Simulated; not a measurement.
# N4Cu4Te4, r2SCAN: a self-consistent calculation at fixed positions

Program: an electronic-structure code (development build), plane waves with its own PAW datasets. The cell is a known structure type with other elements put in, then strained and with its atoms displaced. It was generated, and needn't be a real material.

## Input

Lengths are in Å, energies in eV and positions fractional. Keys for the starting density, mixing and convergence are left out.

```yaml
crystal:
  lattice:
    - [5.548009, -0.067132, 0.003822]
    - [-0.045435, 3.673956, 0.027609]
    - [0.007906, 0.084381, 11.36461]
  atoms:
    - { symbol: "N", position: [0.37605, 0.2444, 0.656676] }
    - { symbol: "N", position: [0.108633, 0.749844, 0.156922] }
    - { symbol: "N", position: [0.873095, 0.254128, 0.849606] }
    - { symbol: "N", position: [0.650053, 0.784031, 0.341495] }
    - { symbol: Cu, position: [0.944936, 0.255209, 0.537331] }
    - { symbol: Cu, position: [0.572656, 0.72942, 0.030041] }
    - { symbol: Cu, position: [0.422399, 0.246018, 0.970124] }
    - { symbol: Cu, position: [0.058252, 0.782235, 0.461332] }
    - { symbol: Te, position: [0.17733, 0.259971, 0.37716] }
    - { symbol: Te, position: [0.330351, 0.762041, 0.881299] }
    - { symbol: Te, position: [0.662635, 0.257237, 0.125594] }
    - { symbol: Te, position: [0.828174, 0.751291, 0.620541] }
kpoints:
  mp_grid: { grid: [3, 5, 2], shift: [0.0, 0.0, 0.0] }
magnetization:
  spin_polarized: false
scf:
  occupations: { method: gaussian, width: 0.0412 }
  lower_state_search: "off"
hamiltonian:
  pseudopotentials: { kind: paw }
  xc: r2scan
basis:
  ecutwfc: 500
```

## Result

- Free energy: -56008.8879 eV per cell, -4667.4073 eV per atom (its zero depends on the PAW datasets)
- Energy extrapolated to zero smearing: -56008.8800 eV per cell
- Valence electrons: 160
- k-points at the start of the run: 16
- Spin: not polarised

Electrons near each atom are the smooth valence density's integral over a sphere (radii in Å: N 1.02, Cu 1.40, Te 1.40). The spheres may overlap, only waves up to 11 Å⁻¹ are summed, and the values aren't ionic charges.

| Atom | Electrons |
|---|---|
| N 1 | 4.16 |
| N 2 | 4.16 |
| N 3 | 4.16 |
| N 4 | 4.17 |
| Cu 5 | 20.07 |
| Cu 6 | 20.08 |
| Cu 7 | 20.10 |
| Cu 8 | 20.12 |
| Te 9 | 14.53 |
| Te 10 | 14.58 |
| Te 11 | 14.47 |
| Te 12 | 14.52 |

Long-wave Fourier components of the smooth valence density, as its integral over the cell times exp(-iG·r), in electrons:

| h k l | d, Å | Re | Im |
|---|---|---|---|
| 0 0 1 | 11.364 | 0.53 | -0.94 |
| 0 0 2 | 5.682 | 58.7 | 0.30 |
| 1 0 0 | 5.547 | 1.18 | -0.46 |
| 1 0 1 | 4.988 | -71.3 | -0.67 |
| 1 0 -1 | 4.981 | -72.0 | -0.51 |
| 1 0 2 | 3.972 | 40.1 | -0.72 |
| 1 0 -2 | 3.966 | -39.8 | -2.03 |
| 0 0 3 | 3.788 | 2.89 | 1.52 |
| 0 1 0 | 3.673 | 1.59 | -0.52 |
| 0 1 1 | 3.510 | -7.99 | 0.70 |
| 0 1 -1 | 3.480 | -0.18 | 0.00 |
| 1 0 3 | 3.131 | -40.6 | -0.87 |
| 1 0 -3 | 3.126 | -40.0 | -1.35 |
| 0 1 2 | 3.106 | -1.86 | 3.70 |

This state isn't known to be the ground state.
